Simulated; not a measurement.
# F2Y2Cl2, a composed functional: a self-consistent calculation at fixed positions

Program: an electronic-structure code (development build), plane waves with its own PAW datasets. The cell is disordered. It was generated, and needn't be a real material.

## Input

Lengths are in Å, energies in eV and positions fractional. Keys for the starting density, mixing and convergence are left out.

```yaml
crystal:
  lattice:
    - [5.042772, -0.004195, 0.30254]
    - [0.170967, 4.476232, -0.775309]
    - [-0.646129, 1.068515, 4.543483]
  atoms:
    - { symbol: F, position: [0.513398, 0.928338, 0.609894] }
    - { symbol: F, position: [0.964426, 0.612201, 0.08748] }
    - { symbol: "Y", position: [0.447222, 0.498489, 0.966087] }
    - { symbol: "Y", position: [0.005439, 0.032099, 0.712701] }
    - { symbol: Cl, position: [0.709893, 0.976183, 0.194195] }
    - { symbol: Cl, position: [0.742452, 0.554434, 0.484587] }
kpoints:
  mp_grid: { grid: [4, 4, 4], shift: [0.5, 0.5, 0.5] }
magnetization:
  spin_polarized: false
scf:
  occupations: { method: fermi_dirac }
  lower_state_search: "off"
hamiltonian:
  pseudopotentials: { kind: paw }
  xc:
    exchange: { pbe: { weight: 1.0, kappa: 1.202, mu: 0.1755 } }
    correlation: pbe
basis:
  ecutwfc: 420
```

## Result

- Free energy: -11404.7693 eV per cell, -1900.7949 eV per atom (its zero depends on the PAW datasets)
- Energy extrapolated to zero smearing: -11404.6953 eV per cell
- Valence electrons: 50
- k-points at the start of the run: 32
- Spin: not polarised

Electrons near each atom are the smooth valence density's integral over a sphere (radii in Å: F 0.96, Y 1.40, Cl 1.28). The spheres may overlap, only waves up to 11 Å⁻¹ are summed, and the values aren't ionic charges.

| Atom | Electrons |
|---|---|
| F 1 | 6.71 |
| F 2 | 6.70 |
| Y 3 | 8.80 |
| Y 4 | 8.81 |
| Cl 5 | 6.46 |
| Cl 6 | 6.46 |

Long-wave Fourier components of the smooth valence density, as its integral over the cell times exp(-iG·r), in electrons:

| h k l | d, Å | Re | Im |
|---|---|---|---|
| 1 0 0 | 5.034 | -1.33 | 9.89 |
| 0 0 1 | 4.690 | 2.81 | 4.38 |
| 0 1 0 | 4.537 | 0.93 | 7.60 |
| 1 0 -1 | 3.579 | -3.30 | -3.17 |
| 1 1 0 | 3.423 | -2.05 | 1.09 |
| 0 1 1 | 3.356 | -7.36 | 6.84 |
| 1 -1 0 | 3.320 | 3.89 | 1.42 |
| 1 0 1 | 3.301 | 7.28 | -4.85 |
| 0 1 -1 | 3.173 | -11.3 | -5.96 |
| 1 -1 -1 | 2.839 | 5.34 | -5.03 |
| 1 1 -1 | 2.782 | -2.07 | 3.39 |
| 1 1 1 | 2.748 | 9.03 | 15.0 |
| 1 -1 1 | 2.596 | 0.34 | 3.51 |
| 2 0 0 | 2.517 | 11.8 | 2.06 |

This state isn't known to be the ground state.
